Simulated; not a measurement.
# YPd2Br2, PBE: a self-consistent calculation at fixed positions

Program: an electronic-structure code (development build), plane waves with its own PAW datasets. The cell is disordered. It was generated, and needn't be a real material.

## Input

Lengths are in Å, energies in eV and positions fractional. Keys for the starting density, mixing and convergence are left out.

```yaml
crystal:
  lattice:
    - [5.091277, 0.780255, -0.150972]
    - [-1.473704, 5.054926, 0.389093]
    - [1.288346, -0.271047, 4.534868]
  atoms:
    - { symbol: "Y", position: [0.705722, 0.99532, 0.674278] }
    - { symbol: Pd, position: [0.784743, 0.482529, 0.09812] }
    - { symbol: Pd, position: [0.30614, 0.124247, 0.288488] }
    - { symbol: Br, position: [0.331632, 0.512028, 0.913705] }
    - { symbol: Br, position: [0.071415, 0.565844, 0.517284] }
kpoints:
  mp_grid: { grid: [4, 4, 4], shift: [0.0, 0.5, 0.5] }
magnetization:
  spin_polarized: false
scf:
  occupations: { method: cold, width: 0.0556 }
  lower_state_search: "off"
hamiltonian:
  pseudopotentials: { kind: paw }
  xc: pbe
basis:
  ecutwfc: 420
```

## Result

- Free energy: -23360.8618 eV per cell, -4672.1724 eV per atom (its zero depends on the PAW datasets)
- Energy extrapolated to zero smearing: -23360.8620 eV per cell
- Valence electrons: 61
- k-points at the start of the run: 32
- Spin: not polarised

Electrons near each atom are the smooth valence density's integral over a sphere (radii in Å: Y 1.40, Pd 1.40, Br 1.40). The spheres may overlap, only waves up to 11 Å⁻¹ are summed, and the values aren't ionic charges.

| Atom | Electrons |
|---|---|
| Y 1 | 8.61 |
| Pd 2 | 17.14 |
| Pd 3 | 17.10 |
| Br 4 | 6.16 |
| Br 5 | 6.15 |

Long-wave Fourier components of the smooth valence density, as its integral over the cell times exp(-iG·r), in electrons:

| h k l | d, Å | Re | Im |
|---|---|---|---|
| 0 1 0 | 5.230 | -6.23 | -9.89 |
| 1 0 0 | 4.974 | -2.16 | 1.57 |
| 0 0 1 | 4.590 | 4.48 | -13.4 |
| 1 -1 0 | 3.847 | -2.71 | -15.4 |
| 1 0 1 | 3.835 | -9.22 | 10.6 |
| 0 1 -1 | 3.503 | -5.12 | -1.80 |
| 1 1 0 | 3.402 | -15.0 | -7.01 |
| 0 1 1 | 3.399 | -24.9 | 1.31 |
| 1 -1 1 | 3.287 | -23.7 | -10.4 |
| 1 0 -1 | 3.046 | 7.00 | 8.09 |
| 1 1 1 | 2.930 | -11.7 | -0.48 |
| 1 -1 -1 | 2.697 | 19.8 | -3.19 |
| 0 2 0 | 2.615 | 18.0 | -9.73 |
| 1 1 -1 | 2.572 | 18.8 | -18.1 |

This state isn't known to be the ground state.
